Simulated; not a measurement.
# Na6S8Sb2, PBE: a self-consistent calculation at fixed positions

Program: an electronic-structure code (development build), plane waves with its own PAW datasets. The cell is strained, with displaced atoms. It was generated, and needn't be a real material.

## Input

Lengths are in Å, energies in eV and positions fractional. Keys for the starting density, mixing and convergence are left out.

```yaml
crystal:
  lattice:
    - [7.186279, -0.101092, 0.19464]
    - [-0.101092, 6.92463, 0.107465]
    - [0.198017, 0.109329, 7.549854]
  atoms:
    - { symbol: Na, position: [0.003045, 0.511432, 0.046685] }
    - { symbol: Na, position: [0.517646, 0.006328, 0.952002] }
    - { symbol: Na, position: [0.515316, 0.967655, 0.421811] }
    - { symbol: Na, position: [0.973753, 0.506794, 0.564604] }
    - { symbol: Na, position: [0.018323, 0.018085, 0.475376] }
    - { symbol: Na, position: [0.489189, 0.497935, 0.011053] }
    - { symbol: S, position: [0.206143, 0.175342, 0.180835] }
    - { symbol: S, position: [0.155626, 0.8002, 0.788638] }
    - { symbol: S, position: [0.823965, 0.829421, 0.183805] }
    - { symbol: S, position: [0.819749, 0.206485, 0.816401] }
    - { symbol: S, position: [0.674739, 0.314927, 0.297053] }
    - { symbol: S, position: [0.685237, 0.703665, 0.685154] }
    - { symbol: S, position: [0.300068, 0.667619, 0.326207] }
    - { symbol: S, position: [0.361446, 0.314056, 0.665958] }
    - { symbol: Sb, position: [0.012491, 0.021808, 0.989304] }
    - { symbol: Sb, position: [0.486864, 0.478112, 0.494129] }
kpoints:
  mp_grid: { grid: [3, 3, 3], shift: [0.5, 0.5, 0.0] }
magnetization:
  spin_polarized: false
scf:
  occupations: { method: fermi_dirac }
  lower_state_search: "off"
hamiltonian:
  pseudopotentials: { kind: paw }
  xc: pbe
basis:
  ecutwfc: 420
```

## Result

- Free energy: -29112.2817 eV per cell, -1819.5176 eV per atom (its zero depends on the PAW datasets)
- Energy extrapolated to zero smearing: -29112.2816 eV per cell
- Valence electrons: 132
- k-points at the start of the run: 14
- Spin: not polarised

Electrons near each atom are the smooth valence density's integral over a sphere (radii in Å: Na 1.40, S 1.32, Sb 1.40). The spheres may overlap, only waves up to 11 Å⁻¹ are summed, and the values aren't ionic charges.

| Atom | Electrons |
|---|---|
| Na 1 | 8.23 |
| Na 2 | 8.22 |
| Na 3 | 8.28 |
| Na 4 | 8.25 |
| Na 5 | 8.21 |
| Na 6 | 8.19 |
| S 7 | 5.36 |
| S 8 | 5.28 |
| S 9 | 5.37 |
| S 10 | 5.34 |
| S 11 | 5.38 |
| S 12 | 5.23 |
| S 13 | 5.39 |
| S 14 | 6.00 |
| Sb 15 | 13.36 |
| Sb 16 | 13.93 |

Long-wave Fourier components of the smooth valence density, as the integral over the cell of the density times exp(-iG·r), in electrons:

| h k l | d, Å | Re | Im |
|---|---|---|---|
| 0 0 1 | 7.539 | -0.01 | -2.01 |
| 1 0 0 | 7.176 | -0.61 | -0.05 |
| 0 1 0 | 6.920 | -0.53 | -2.35 |
| 1 0 1 | 5.344 | 13.1 | 3.84 |
| 0 1 1 | 5.179 | 13.9 | -3.72 |
| 1 0 -1 | 5.063 | 16.3 | -2.30 |
| 1 -1 0 | 5.057 | 14.5 | -1.05 |
| 0 1 -1 | 5.021 | 14.5 | 0.15 |
| 1 1 0 | 4.909 | 13.8 | 2.50 |
| 1 -1 1 | 4.230 | 0.42 | -0.27 |
| 1 1 1 | 4.229 | -0.78 | -0.69 |
| 1 -1 -1 | 4.171 | -3.00 | 2.68 |
| 1 1 -1 | 4.007 | -1.34 | 0.21 |
| 0 0 2 | 3.769 | 35.3 | 2.22 |

This state isn't known to be the ground state.
